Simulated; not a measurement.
# Ge6Lu6Ir4, a composed functional: a self-consistent calculation at fixed positions

Program: an electronic-structure code (development build), plane waves with its own PAW datasets. The cell is a crystal's, with a point defect. It was generated, and needn't be a real material.

## Input

Lengths are in Å, energies in eV and positions fractional. Keys for the starting density, mixing and convergence are left out.

```yaml
crystal:
  lattice:
    - [4.449591, 0.018605, -0.089898]
    - [2.202567, -5.219786, 0.010326]
    - [0.294863, 0.151752, -13.966207]
  atoms:
    - { symbol: Ge, position: [0.856338, 0.296578, 0.746785] }
    - { symbol: Ge, position: [0.159012, 0.699239, 0.254028] }
    - { symbol: Lu, position: [0.42024, 0.160718, 0.888096] }
    - { symbol: Ir, position: [0.578484, 0.830551, 0.390136] }
    - { symbol: Lu, position: [0.565138, 0.839969, 0.107218] }
    - { symbol: Lu, position: [0.407063, 0.171325, 0.607762] }
    - { symbol: Ir, position: [0.701552, 0.608322, 0.899063] }
    - { symbol: Lu, position: [0.305439, 0.39814, 0.399836] }
    - { symbol: Ir, position: [0.310205, 0.384152, 0.098444] }
    - { symbol: Ir, position: [0.701215, 0.605468, 0.598206] }
    - { symbol: Ge, position: [0.134077, 0.748797, 0.963006] }
    - { symbol: Ge, position: [0.873808, 0.255378, 0.464688] }
    - { symbol: Ge, position: [0.890407, 0.250982, 0.033143] }
    - { symbol: Ge, position: [0.12467, 0.752343, 0.530927] }
    - { symbol: Lu, position: [0.145378, 0.721797, 0.747563] }
    - { symbol: Lu, position: [0.863051, 0.272967, 0.252714] }
kpoints:
  mp_grid: { grid: [5, 4, 2], shift: [0.5, 0.0, 0.5] }
magnetization:
  spin_polarized: false
scf:
  occupations: { method: fermi_dirac, width: 0.0267 }
  lower_state_search: "off"
hamiltonian:
  pseudopotentials: { kind: paw }
  xc: { exchange: { slater: 0.42, rpw86: 0.58 }, correlation: pbe }
basis:
  ecutwfc: 420
```

## Result

- Free energy: -160736.8509 eV per cell, -10046.0532 eV per atom (its zero depends on the PAW datasets)
- Energy extrapolated to zero smearing: -160736.8418 eV per cell
- Valence electrons: 302
- k-points at the start of the run: 20
- Spin: not polarised

Electrons near each atom are the smooth valence density's integral over a sphere (radii in Å: Ge 1.40, Lu 1.40, Ir 1.40). The spheres may overlap, only waves up to 11 Å⁻¹ are summed, and the values aren't ionic charges.

| Atom | Electrons |
|---|---|
| Ge 1 | 13.06 |
| Ge 2 | 13.01 |
| Lu 3 | 22.86 |
| Ir 4 | 15.58 |
| Lu 5 | 22.85 |
| Lu 6 | 22.87 |
| Ir 7 | 16.04 |
| Lu 8 | 23.41 |
| Ir 9 | 16.01 |
| Ir 10 | 15.99 |
| Ge 11 | 13.16 |
| Ge 12 | 13.23 |
| Ge 13 | 13.17 |
| Ge 14 | 13.12 |
| Lu 15 | 22.84 |
| Lu 16 | 22.86 |

Long-wave Fourier components of the smooth valence density, as its integral over the cell times exp(-iG·r), in electrons:

| h k l | d, Å | Re | Im |
|---|---|---|---|
| 0 0 1 | 13.955 | -2.02 | 0.68 |
| 0 0 2 | 6.978 | 13.6 | 1.92 |
| 0 1 0 | 5.228 | -24.5 | -11.6 |
| 0 1 -1 | 4.930 | 20.4 | 2.95 |
| 0 1 1 | 4.862 | 0.47 | 13.6 |
| 0 0 3 | 4.652 | 1.20 | -1.38 |
| 0 1 -2 | 4.227 | -2.09 | 7.78 |
| 0 1 2 | 4.142 | 13.9 | -11.9 |
| 1 0 0 | 4.103 | -12.5 | -15.6 |
| 1 1 0 | 4.081 | -10.1 | 6.31 |
| 1 0 1 | 3.987 | 4.23 | 5.98 |
| 1 1 1 | 3.948 | -14.6 | -14.6 |
| 1 0 -1 | 3.888 | -13.7 | 8.42 |
| 1 1 -1 | 3.886 | 5.61 | -5.30 |

This state isn't known to be the ground state.
